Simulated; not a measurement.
# Se8Co4, PBE: a self-consistent calculation at fixed positions

Program: an electronic-structure code (development build), plane waves with its own PAW datasets. The cell is a known structure type with other elements put in, then strained and with its atoms displaced. It was generated, and needn't be a real material.

## Input

Lengths are in Å, energies in eV and positions fractional. Keys for the starting density, mixing and convergence are left out.

```yaml
crystal:
  lattice:
    - [5.875268, 0.008364, 0.039315]
    - [0.008364, 5.873747, -0.026913]
    - [0.039315, -0.026913, 5.87695]
  atoms:
    - { symbol: Se, position: [0.378005, 0.381695, 0.39082] }
    - { symbol: Se, position: [0.119948, 0.62061, 0.878247] }
    - { symbol: Se, position: [0.885195, 0.11738, 0.617788] }
    - { symbol: Se, position: [0.618481, 0.877001, 0.123062] }
    - { symbol: Se, position: [0.623343, 0.62121, 0.624853] }
    - { symbol: Se, position: [0.880921, 0.387421, 0.121586] }
    - { symbol: Se, position: [0.11486, 0.881087, 0.374589] }
    - { symbol: Se, position: [0.3745, 0.127568, 0.878954] }
    - { symbol: Co, position: [0.001962, 0.986045, 0.007038] }
    - { symbol: Co, position: [0.491982, 0.998796, 0.502897] }
    - { symbol: Co, position: [0.504008, 0.497972, 0.999375] }
    - { symbol: Co, position: [0.007338, 0.494803, 0.495374] }
kpoints:
  mp_grid: { grid: [3, 3, 3], shift: [0.5, 0.5, 0.0] }
magnetization:
  spin_polarized: false
scf:
  occupations: { method: fermi_dirac }
  lower_state_search: "off"
hamiltonian:
  pseudopotentials: { kind: paw }
  xc: pbe
basis:
  ecutwfc: 420
```

## Result

- Free energy: -64260.3445 eV per cell, -5355.0287 eV per atom (its zero depends on the PAW datasets)
- Energy extrapolated to zero smearing: -64260.1874 eV per cell
- Valence electrons: 196
- k-points at the start of the run: 14
- Spin: not polarised

Electrons near each atom are the smooth valence density's integral over a sphere (radii in Å: Se 1.40, Co 1.39). The spheres may overlap, only waves up to 11 Å⁻¹ are summed, and the values aren't ionic charges.

| Atom | Electrons |
|---|---|
| Se 1 | 15.09 |
| Se 2 | 15.10 |
| Se 3 | 15.06 |
| Se 4 | 15.05 |
| Se 5 | 15.08 |
| Se 6 | 15.07 |
| Se 7 | 15.12 |
| Se 8 | 15.05 |
| Co 9 | 16.87 |
| Co 10 | 16.82 |
| Co 11 | 16.86 |
| Co 12 | 16.90 |

Long-wave Fourier components of the smooth valence density, as the integral over the cell of the density times exp(-iG·r), in electrons:

| h k l | d, Å | Re | Im |
|---|---|---|---|
| 0 0 1 | 5.876 | -0.59 | -0.37 |
| 1 0 0 | 5.875 | 1.25 | -1.72 |
| 0 1 0 | 5.873 | -0.91 | 1.31 |
| 1 0 1 | 4.183 | 0.70 | -0.57 |
| 0 1 -1 | 4.173 | -1.58 | 3.01 |
| 1 1 0 | 4.160 | -1.05 | 0.23 |
| 1 -1 0 | 4.148 | 2.27 | -1.94 |
| 0 1 1 | 4.135 | 0.46 | 1.37 |
| 1 0 -1 | 4.127 | -0.80 | 3.42 |
| 1 -1 1 | 3.414 | 17.4 | -2.23 |
| 1 1 1 | 3.400 | 17.2 | 0.11 |
| 1 1 -1 | 3.390 | 18.0 | 0.91 |
| 1 -1 -1 | 3.363 | 17.1 | -4.35 |
| 0 0 2 | 2.938 | 54.6 | -0.91 |

This state isn't known to be the ground state. Spin polarisation was switched off, and a magnetic state may lie much lower.
